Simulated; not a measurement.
# Si2H2B, a composed functional: a self-consistent calculation at fixed positions

Program: an electronic-structure code (development build), plane waves with its own PAW datasets. The cell is a crystal's, with a point defect. It was generated, and needn't be a real material.

## Input

Lengths are in Å, energies in eV and positions fractional. Keys for the starting density, mixing and convergence are left out.

```yaml
crystal:
  lattice:
    - [4.051344, -0.112018, 0.055903]
    - [-2.122683, 3.531393, -0.060906]
    - [0.078819, -0.053651, 5.808714]
  atoms:
    - { symbol: Si, position: [0.302705, 0.648785, 0.084204] }
    - { symbol: Si, position: [0.662204, 0.321429, 0.920043] }
    - { symbol: H, position: [0.364564, 0.691455, 0.31695] }
    - { symbol: H, position: [0.672843, 0.289809, 0.656824] }
    - { symbol: B, position: [0.006337, 0.962922, 0.525944] }
kpoints:
  mp_grid: { grid: [5, 5, 3], shift: [0.0, 0.0, 0.0] }
magnetization:
  spin_polarized: false
scf:
  occupations: { method: fermi_dirac, width: 0.0133 }
  lower_state_search: "off"
hamiltonian:
  pseudopotentials: { kind: paw }
  xc: { exchange: r2scan, correlation: pbesol }
basis:
  ecutwfc: 500
```

## Result

- Free energy: -1465.7877 eV per cell, -293.1575 eV per atom (its zero depends on the PAW datasets)
- Energy extrapolated to zero smearing: -1465.7866 eV per cell
- Valence electrons: 13
- k-points at the start of the run: 38
- Spin: not polarised

Electrons near each atom are the smooth valence density's integral over a sphere (radii in Å: Si 1.40, H 0.66, B 1.15). The spheres may overlap, only waves up to 11 Å⁻¹ are summed, and the values aren't ionic charges.

| Atom | Electrons |
|---|---|
| Si 1 | 3.53 |
| Si 2 | 3.37 |
| H 3 | 0.78 |
| H 4 | 0.68 |
| B 5 | 1.88 |

Long-wave Fourier components of the smooth valence density, as its integral over the cell times exp(-iG·r), in electrons:

| h k l | d, Å | Re | Im |
|---|---|---|---|
| 0 0 1 | 5.806 | 1.85 | 0.22 |
| 1 -1 0 | 3.582 | -1.20 | -0.25 |
| 0 1 0 | 3.471 | -0.54 | 0.20 |
| 1 0 0 | 3.414 | -0.65 | -0.12 |
| 1 -1 1 | 3.094 | 0.08 | 0.38 |
| 1 -1 -1 | 3.005 | -3.56 | 0.20 |
| 0 1 -1 | 3.003 | -3.80 | -0.61 |
| 1 0 1 | 2.961 | -3.37 | 0.11 |
| 0 1 1 | 2.956 | 0.16 | 0.11 |
| 1 0 -1 | 2.926 | 0.33 | -0.40 |
| 0 0 2 | 2.903 | 1.28 | -0.42 |
| 1 -1 2 | 2.292 | 0.28 | -0.32 |
| 0 1 -2 | 2.246 | 0.97 | 0.06 |
| 1 0 2 | 2.227 | 1.15 | -0.15 |

This state isn't known to be the ground state.
